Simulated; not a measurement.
# Eu4Pd4Ge4, PBE: a self-consistent calculation at fixed positions

Program: an electronic-structure code (development build), plane waves with its own PAW datasets. The cell matches entry 7222707 of the Crystallography Open Database, at 1.012 times its volume per atom.

## Input

Lengths are in Å, energies in eV and positions fractional. Keys for the starting density, mixing and convergence are left out.

```yaml
crystal:
  lattice:
    - [6.206152, 0.0, 0.0]
    - [0.0, 6.160969, 0.0]
    - [-2.481005, 0.0, 7.045183]
  atoms:
    - { symbol: Eu, position: [0.31761, 0.13482, 0.11322] }
    - { symbol: Eu, position: [0.18239, 0.63482, 0.38678] }
    - { symbol: Eu, position: [0.68239, 0.86518, 0.88678] }
    - { symbol: Eu, position: [0.81761, 0.36518, 0.61322] }
    - { symbol: Pd, position: [0.92589, 0.10156, 0.314] }
    - { symbol: Pd, position: [0.57411, 0.60156, 0.186] }
    - { symbol: Pd, position: [0.07411, 0.89844, 0.686] }
    - { symbol: Pd, position: [0.42589, 0.39844, 0.814] }
    - { symbol: Ge, position: [0.31759, 0.13233, 0.55401] }
    - { symbol: Ge, position: [0.18241, 0.63233, 0.94599] }
    - { symbol: Ge, position: [0.68241, 0.86767, 0.44599] }
    - { symbol: Ge, position: [0.81759, 0.36767, 0.05401] }
kpoints:
  mp_grid: { grid: [3, 3, 3], shift: [0.0, 0.5, 0.0] }
magnetization:
  spin_polarized: false
scf:
  occupations: { method: fermi_dirac }
  lower_state_search: "off"
hamiltonian:
  pseudopotentials: { kind: paw }
  xc: pbe
basis:
  ecutwfc: 420
```

## Result

- Free energy: -80120.3472 eV per cell, -6676.6956 eV per atom (its zero depends on the PAW datasets)
- Energy extrapolated to zero smearing: -80118.5785 eV per cell
- Valence electrons: 196
- k-points at the start of the run: 10
- Spin: not polarised

Electrons near each atom are the smooth valence density's integral over a sphere (radii in Å: Eu 1.40, Pd 1.40, Ge 1.40). The spheres may overlap, only waves up to 11 Å⁻¹ are summed, and the values aren't ionic charges.

| Atom | Electrons |
|---|---|
| Eu 1 | 14.69 |
| Eu 2 | 14.69 |
| Eu 3 | 14.69 |
| Eu 4 | 14.69 |
| Pd 5 | 17.42 |
| Pd 6 | 17.42 |
| Pd 7 | 17.42 |
| Pd 8 | 17.42 |
| Ge 9 | 13.06 |
| Ge 10 | 13.06 |
| Ge 11 | 13.06 |
| Ge 12 | 13.06 |

Long-wave Fourier components of the smooth valence density, as its integral over the cell times exp(-iG·r), in electrons:

| h k l | d, Å | Re | Im |
|---|---|---|---|
| 1 0 -1 | 5.486 | -28.0 | 0.00 |
| 0 1 1 | 4.638 | -22.7 | 0.00 |
| 0 1 -1 | 4.638 | -22.7 | 0.00 |
| 1 1 0 | 4.244 | 15.1 | 0.00 |
| 1 -1 0 | 4.244 | 15.1 | 0.00 |
| 1 1 -1 | 4.097 | 20.3 | 0.00 |
| 1 -1 -1 | 4.097 | -20.3 | 0.00 |
| 1 0 1 | 3.909 | -8.37 | 0.00 |
| 0 0 2 | 3.523 | 2.95 | 0.00 |
| 1 1 1 | 3.301 | -21.2 | 0.00 |
| 1 -1 1 | 3.301 | 21.2 | 0.00 |
| 1 1 -2 | 3.102 | 17.4 | 0.00 |
| 1 -1 -2 | 3.102 | 17.4 | 0.00 |
| 0 2 0 | 3.080 | 5.22 | 0.00 |

This state isn't known to be the ground state.
